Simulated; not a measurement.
# Se8Ag4Nd4, a composed functional: a self-consistent calculation at fixed positions

Program: an electronic-structure code (development build), plane waves with its own PAW datasets. The cell is a known structure type with other elements put in, at an estimated volume. It was generated, and needn't be a real material.

## Input

Lengths are in Å, energies in eV and positions fractional. Keys for the starting density, mixing and convergence are left out.

```yaml
crystal:
  lattice:
    - [7.008756, 0.0, 0.0]
    - [0.0, 14.048074, 0.0]
    - [0.0, 0.0, 4.258227]
  atoms:
    - { symbol: Se, position: [0.085, 0.227, 0.73] }
    - { symbol: Se, position: [0.415, 0.773, 0.23] }
    - { symbol: Se, position: [0.585, 0.273, 0.27] }
    - { symbol: Se, position: [0.915, 0.727, 0.77] }
    - { symbol: Ag, position: [0.296, 0.3794, 0.002] }
    - { symbol: Ag, position: [0.204, 0.6206, 0.502] }
    - { symbol: Ag, position: [0.796, 0.1206, 0.998] }
    - { symbol: Ag, position: [0.704, 0.8794, 0.498] }
    - { symbol: Se, position: [0.4846, 0.0267, 0.728] }
    - { symbol: Se, position: [0.0154, 0.9733, 0.228] }
    - { symbol: Se, position: [0.9846, 0.4733, 0.272] }
    - { symbol: Se, position: [0.5154, 0.5267, 0.772] }
    - { symbol: Nd, position: [0.2903, 0.1294, 0.2303] }
    - { symbol: Nd, position: [0.2097, 0.8706, 0.7303] }
    - { symbol: Nd, position: [0.7903, 0.3706, 0.7697] }
    - { symbol: Nd, position: [0.7097, 0.6294, 0.2697] }
kpoints:
  mp_grid: { grid: [3, 2, 4], shift: [0.5, 0.5, 0.5] }
magnetization:
  spin_polarized: false
scf:
  occupations: { method: fermi_dirac }
  lower_state_search: "off"
hamiltonian:
  pseudopotentials: { kind: paw }
  xc: { exchange: { b88: 0.88, rpbe: 0.12 }, correlation: lyp }
basis:
  ecutwfc: 420
```

## Result

- Free energy: -103663.8056 eV per cell, -6478.9878 eV per atom (its zero depends on the PAW datasets)
- Energy extrapolated to zero smearing: -103662.6845 eV per cell
- Valence electrons: 260
- k-points at the start of the run: 4
- Spin: not polarised

Electrons near each atom are the smooth valence density's integral over a sphere (radii in Å: Se 1.40, Ag 1.40, Nd 1.40). The spheres may overlap, only waves up to 11 Å⁻¹ are summed, and the values aren't ionic charges.

| Atom | Electrons |
|---|---|
| Se 1 | 15.13 |
| Se 2 | 15.13 |
| Se 3 | 15.13 |
| Se 4 | 15.13 |
| Ag 5 | 17.92 |
| Ag 6 | 17.92 |
| Ag 7 | 17.92 |
| Ag 8 | 17.92 |
| Se 9 | 15.13 |
| Se 10 | 15.13 |
| Se 11 | 15.13 |
| Se 12 | 15.13 |
| Nd 13 | 11.51 |
| Nd 14 | 11.51 |
| Nd 15 | 11.51 |
| Nd 16 | 11.51 |

Long-wave Fourier components of the smooth valence density, as its integral over the cell times exp(-iG·r), in electrons:

| h k l | d, Å | Re | Im |
|---|---|---|---|
| 0 2 0 | 7.024 | 0.43 | 0.00 |
| 1 1 0 | 6.271 | 0.00 | 7.70 |
| 1 -1 0 | 6.271 | 0.00 | 7.70 |
| 1 2 0 | 4.961 | 0.00 | -3.71 |
| 1 -2 0 | 4.961 | 0.00 | 3.71 |
| 0 1 1 | 4.075 | 0.00 | -36.8 |
| 0 1 -1 | 4.075 | 0.00 | -36.8 |
| 1 3 0 | 3.894 | 0.00 | -4.75 |
| 1 -3 0 | 3.894 | 0.00 | -4.75 |
| 0 2 1 | 3.641 | -1.45 | 0.00 |
| 0 2 -1 | 3.641 | 1.45 | 0.00 |
| 1 0 1 | 3.639 | 0.00 | 1.77 |
| 1 0 -1 | 3.639 | 0.00 | -1.77 |
| 1 1 1 | 3.523 | 16.7 | -2.54 |

This state isn't known to be the ground state.
